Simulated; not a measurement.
# BiEu, a composed functional: a self-consistent calculation at fixed positions

Program: an electronic-structure code (development build), plane waves with its own PAW datasets. The cell is a known structure type with other elements put in, at an estimated volume. It was generated, and needn't be a real material.

## Input

Lengths are in Å, energies in eV and positions fractional. Keys for the starting density, mixing and convergence are left out.

```yaml
crystal:
  lattice:
    - [3.986457, 0.0, 0.0]
    - [0.0, 3.986457, 0.0]
    - [0.0, 0.0, 3.986457]
  atoms:
    - { symbol: Bi, position: [0.5, 0.5, 0.5] }
    - { symbol: Eu, position: [0.0, 0.0, 0.0] }
kpoints:
  mp_grid: { grid: [5, 5, 5], shift: [0.5, 0.5, 0.5] }
magnetization:
  spin_polarized: false
scf:
  occupations: { method: fermi_dirac }
  lower_state_search: "off"
hamiltonian:
  pseudopotentials: { kind: paw }
  xc: { exchange: { rpw86: 0.24, rpbe: 0.76 }, correlation: pbe }
basis:
  ecutwfc: 420
```

## Result

- Free energy: -21213.3628 eV per cell, -10606.6814 eV per atom (its zero depends on the PAW datasets)
- Energy extrapolated to zero smearing: -21212.9482 eV per cell
- Valence electrons: 32
- k-points at the start of the run: 10
- Spin: not polarised

Electrons near each atom are the smooth valence density's integral over a sphere (radii in Å: Bi 1.40, Eu 1.40). The spheres may overlap, only waves up to 11 Å⁻¹ are summed, and the values aren't ionic charges.

| Atom | Electrons |
|---|---|
| Bi 1 | 12.94 |
| Eu 2 | 14.72 |

Long-wave Fourier components of the smooth valence density, as its integral over the cell times exp(-iG·r), in electrons:

| h k l | d, Å | Re | Im |
|---|---|---|---|
| 0 0 1 | 3.986 | 1.61 | 0.00 |
| 0 1 0 | 3.986 | 1.61 | 0.00 |
| 1 0 0 | 3.986 | 1.61 | 0.00 |
| 0 1 1 | 2.819 | 16.4 | 0.00 |
| 0 1 -1 | 2.819 | 16.4 | 0.00 |
| 1 0 1 | 2.819 | 16.4 | 0.00 |
| 1 0 -1 | 2.819 | 16.4 | 0.00 |
| 1 1 0 | 2.819 | 16.4 | 0.00 |
| 1 -1 0 | 2.819 | 16.4 | 0.00 |
| 1 1 1 | 2.302 | 1.85 | 0.00 |
| 1 1 -1 | 2.302 | 1.85 | 0.00 |
| 1 -1 1 | 2.302 | 1.85 | 0.00 |
| 1 -1 -1 | 2.302 | 1.85 | 0.00 |
| 0 0 2 | 1.993 | 10.2 | 0.00 |

A later search on this cell and these settings reached a state 3.1 meV per atom lower, so the state above isn't the ground state.
